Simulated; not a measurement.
# LaGa2, LDA +U: a self-consistent calculation at fixed positions

Program: an electronic-structure code (development build), plane waves with its own PAW datasets. The cell matches entry 8101139 of the Crystallography Open Database, at 1.034 times its volume per atom.

## Input

Lengths are in Å, energies in eV and positions fractional. Keys for the starting density, mixing and convergence are left out.

```yaml
crystal:
  lattice:
    - [4.356832, 0.0, 0.0]
    - [-2.178416, 3.77313, 0.0]
    - [0.0, 0.0, 4.474013]
  atoms:
    - { symbol: La, position: [0.0, 0.0, 0.0] }
    - { symbol: Ga, position: [0.6667, 0.3333, 0.5] }
    - { symbol: Ga, position: [0.3334, 0.6667, 0.5] }
kpoints:
  mp_grid: { grid: [5, 5, 4], shift: [0.0, 0.0, 0.0] }
magnetization:
  spin_polarized: false
scf:
  occupations: { method: gaussian, width: 0.1297 }
  lower_state_search: "off"
hamiltonian:
  pseudopotentials: { kind: paw }
  xc: lda
  hubbard:
    projectors: all-electron-ortho-atomic
    sites: [{ species: La, l: d, u_eff: 2.78 }]
basis:
  ecutwfc: 420
```

## Result

- Free energy: -13489.9541 eV per cell, -4496.6514 eV per atom (its zero depends on the PAW datasets)
- Energy extrapolated to zero smearing: -13489.9511 eV per cell
- Valence electrons: 37
- k-points at the start of the run: 27
- Spin: not polarised

Electrons near each atom are the smooth valence density's integral over a sphere (radii in Å: La 1.40, Ga 1.40). The spheres may overlap, only waves up to 11 Å⁻¹ are summed, and the values aren't ionic charges.

| Atom | Electrons |
|---|---|
| La 1 | 8.11 |
| Ga 2 | 12.20 |
| Ga 3 | 12.20 |

Eigenvalues of the Hubbard occupation matrices (for one spin):

- La 1 5d: 0.12 0.18 0.18 0.21 0.21

Long-wave Fourier components of the smooth valence density, as its integral over the cell times exp(-iG·r), in electrons:

| h k l | d, Å | Re | Im |
|---|---|---|---|
| 0 0 1 | 4.474 | -15.1 | 0.00 |
| 0 1 0 | 3.773 | -4.77 | 0.00 |
| 1 0 0 | 3.773 | -4.77 | 0.00 |
| 1 -1 0 | 3.773 | -4.77 | 0.00 |
| 0 1 1 | 2.884 | 12.6 | 0.00 |
| 0 1 -1 | 2.884 | 12.6 | 0.00 |
| 1 0 1 | 2.884 | 12.6 | 0.00 |
| 1 0 -1 | 2.884 | 12.6 | 0.00 |
| 1 -1 1 | 2.884 | 12.6 | 0.00 |
| 1 -1 -1 | 2.884 | 12.6 | 0.00 |
| 0 0 2 | 2.237 | 17.0 | 0.00 |
| 1 1 0 | 2.178 | 16.7 | 0.00 |
| 1 -2 0 | 2.178 | 16.7 | 0.00 |
| 2 -1 0 | 2.178 | 16.7 | -0.01 |

This state isn't known to be the ground state.
